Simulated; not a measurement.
# Te4Au2Br2, r2SCAN: a self-consistent calculation at fixed positions

Program: an electronic-structure code (development build), plane waves with its own PAW datasets. The cell is a known structure type with other elements put in, then strained and with its atoms displaced. It was generated, and needn't be a real material.

## Input

Lengths are in Å, energies in eV and positions fractional. Keys for the starting density, mixing and convergence are left out.

```yaml
crystal:
  lattice:
    - [4.088935, 0.065873, 0.04529]
    - [1.94724, -6.122669, -0.030226]
    - [-0.098837, -0.078172, -8.905083]
  atoms:
    - { symbol: Te, position: [0.605632, 0.782716, 0.942786] }
    - { symbol: Te, position: [0.446132, 0.226841, 0.428452] }
    - { symbol: Te, position: [0.355466, 0.170628, 0.019052] }
    - { symbol: Te, position: [0.605299, 0.760558, 0.582882] }
    - { symbol: Au, position: [0.147984, 0.845532, 0.749482] }
    - { symbol: Au, position: [0.862224, 0.169091, 0.238361] }
    - { symbol: Br, position: [0.883324, 0.302876, 0.753118] }
    - { symbol: Br, position: [0.212634, 0.672351, 0.258135] }
kpoints:
  mp_grid: { grid: [5, 3, 2], shift: [0.5, 0.5, 0.0] }
magnetization:
  spin_polarized: false
scf:
  occupations: { method: gaussian, width: 0.0371 }
  lower_state_search: "off"
hamiltonian:
  pseudopotentials: { kind: paw }
  xc: r2scan
basis:
  ecutwfc: 500
```

## Result

- Free energy: -59891.3779 eV per cell, -7486.4222 eV per atom (its zero depends on the PAW datasets)
- Energy extrapolated to zero smearing: -59891.3779 eV per cell
- Valence electrons: 116
- k-points at the start of the run: 16
- Spin: not polarised

Electrons near each atom are the smooth valence density's integral over a sphere (radii in Å: Te 1.40, Au 1.40, Br 1.40). The spheres may overlap, only waves up to 11 Å⁻¹ are summed, and the values aren't ionic charges.

| Atom | Electrons |
|---|---|
| Te 1 | 14.25 |
| Te 2 | 14.07 |
| Te 3 | 14.13 |
| Te 4 | 14.15 |
| Au 5 | 18.17 |
| Au 6 | 17.95 |
| Br 7 | 6.09 |
| Br 8 | 6.03 |

Long-wave Fourier components of the smooth valence density, as the integral over the cell of the density times exp(-iG·r), in electrons:

| h k l | d, Å | Re | Im |
|---|---|---|---|
| 0 0 1 | 8.902 | 3.38 | 4.36 |
| 0 1 0 | 6.153 | 25.3 | 0.35 |
| 0 1 1 | 5.102 | -28.2 | 1.31 |
| 0 1 -1 | 5.022 | 41.6 | -2.26 |
| 0 0 2 | 4.451 | -4.84 | 2.50 |
| 1 0 0 | 3.916 | -13.8 | -0.59 |
| 1 1 0 | 3.842 | 0.14 | -7.01 |
| 0 1 2 | 3.636 | 3.58 | -2.10 |
| 1 0 -1 | 3.619 | -4.11 | -2.94 |
| 0 1 -2 | 3.578 | -9.52 | -1.32 |
| 1 0 1 | 3.550 | 9.17 | -4.40 |
| 1 1 -1 | 3.547 | -19.9 | -2.57 |
| 1 1 1 | 3.508 | 6.67 | -10.6 |
| 0 2 0 | 3.076 | -47.3 | -5.34 |

This state isn't known to be the ground state.
